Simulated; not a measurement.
# Na4Fe4Sn12, PBE: a self-consistent calculation at fixed positions

Program: an electronic-structure code (development build), plane waves with its own PAW datasets. The cell is disordered. It was generated, and needn't be a real material.

## Input

Lengths are in Å, energies in eV and positions fractional. Keys for the starting density, mixing and convergence are left out.

```yaml
crystal:
  lattice:
    - [8.367062, -1.333853, -0.044387]
    - [0.002161, 6.666382, 0.044876]
    - [2.810963, 0.782101, 7.369906]
  atoms:
    - { symbol: Na, position: [0.217369, 0.469376, 0.767664] }
    - { symbol: Na, position: [0.199549, 0.593139, 0.132623] }
    - { symbol: Na, position: [0.833235, 0.52663, 0.867412] }
    - { symbol: Na, position: [0.5708, 0.734344, 0.555271] }
    - { symbol: Fe, position: [0.820377, 0.103183, 0.459756], spin: 4.0 }
    - { symbol: Fe, position: [0.338593, 0.049433, 0.637134], spin: 4.0 }
    - { symbol: Fe, position: [0.908427, 0.148891, 0.771066], spin: 4.0 }
    - { symbol: Fe, position: [0.483945, 0.404182, 0.066291], spin: 4.0 }
    - { symbol: Sn, position: [0.334744, 0.016656, 0.100988] }
    - { symbol: Sn, position: [0.06256, 0.184747, 0.105797] }
    - { symbol: Sn, position: [0.907842, 0.799483, 0.28168] }
    - { symbol: Sn, position: [0.303844, 0.77014, 0.411091] }
    - { symbol: Sn, position: [0.215199, 0.220858, 0.398318] }
    - { symbol: Sn, position: [0.588326, 0.126965, 0.773724] }
    - { symbol: Sn, position: [0.63096, 0.736307, 0.16286] }
    - { symbol: Sn, position: [0.966871, 0.470133, 0.498181] }
    - { symbol: Sn, position: [0.050396, 0.875557, 0.9131] }
    - { symbol: Sn, position: [0.996044, 0.859572, 0.574055] }
    - { symbol: Sn, position: [0.566419, 0.101238, 0.265723] }
    - { symbol: Sn, position: [0.825744, 0.416551, 0.226292] }
kpoints:
  mp_grid: { grid: [3, 3, 3], shift: [0.5, 0.5, 0.0] }
magnetization:
  spin_polarized: true
scf:
  occupations: { method: gaussian, width: 0.0129 }
hamiltonian:
  pseudopotentials: { kind: paw }
  xc: pbe
basis:
  ecutwfc: 420
```

## Result

- Free energy: -96143.0879 eV per cell, -4807.1544 eV per atom (its zero depends on the PAW datasets)
- Energy extrapolated to zero smearing: -96143.0876 eV per cell
- Valence electrons: 268
- k-points at the start of the run: 14
- Spin: collinear

Electrons near each atom are the smooth valence density's integral over a sphere (radii in Å: Na 1.40, Fe 1.40, Sn 1.40). The spheres may overlap, only waves up to 11 Å⁻¹ are summed, and the values aren't ionic charges. The spin moments are the program's own, from other spheres that don't overlap.

| Atom | Electrons | Spin moment, μB |
|---|---|---|
| Na 1 | 8.35 | -0.01 |
| Na 2 | 8.61 | -0.01 |
| Na 3 | 8.57 | 0.00 |
| Na 4 | 8.42 | -0.01 |
| Fe 5 | 15.73 | 1.78 |
| Fe 6 | 15.38 | 2.50 |
| Fe 7 | 15.40 | 2.48 |
| Fe 8 | 15.36 | 2.51 |
| Sn 9 | 12.64 | 0.00 |
| Sn 10 | 12.59 | -0.01 |
| Sn 11 | 12.72 | -0.01 |
| Sn 12 | 12.59 | 0.00 |
| Sn 13 | 12.47 | -0.01 |
| Sn 14 | 12.34 | -0.04 |
| Sn 15 | 12.44 | -0.01 |
| Sn 16 | 12.55 | -0.02 |
| Sn 17 | 12.53 | -0.03 |
| Sn 18 | 12.66 | -0.01 |
| Sn 19 | 12.55 | -0.02 |
| Sn 20 | 12.59 | 0.00 |

Long-wave Fourier components of the smooth valence density, as its integral over the cell times exp(-iG·r), in electrons:

| h k l | d, Å | Re | Im |
|---|---|---|---|
| 1 0 0 | 7.830 | 23.5 | 0.42 |
| 0 0 1 | 7.376 | -11.5 | -25.2 |
| 1 0 1 | 6.670 | -11.9 | 8.95 |
| 0 1 0 | 6.490 | 34.3 | -16.1 |
| 1 -1 0 | 5.589 | -7.29 | -11.0 |
| 0 1 1 | 5.338 | -9.71 | 5.99 |
| 1 -1 1 | 4.703 | 17.7 | -22.6 |
| 1 0 -1 | 4.618 | -15.8 | -14.5 |
| 1 1 1 | 4.601 | 0.86 | 13.7 |
| 1 1 0 | 4.560 | -0.87 | -4.82 |
| 0 1 -1 | 4.511 | -29.8 | -20.4 |
| 1 -1 -1 | 4.242 | 19.5 | -10.9 |
| 2 0 1 | 4.110 | 9.57 | -12.5 |
| 2 0 0 | 3.915 | 13.3 | 22.9 |

This state isn't known to be the ground state.
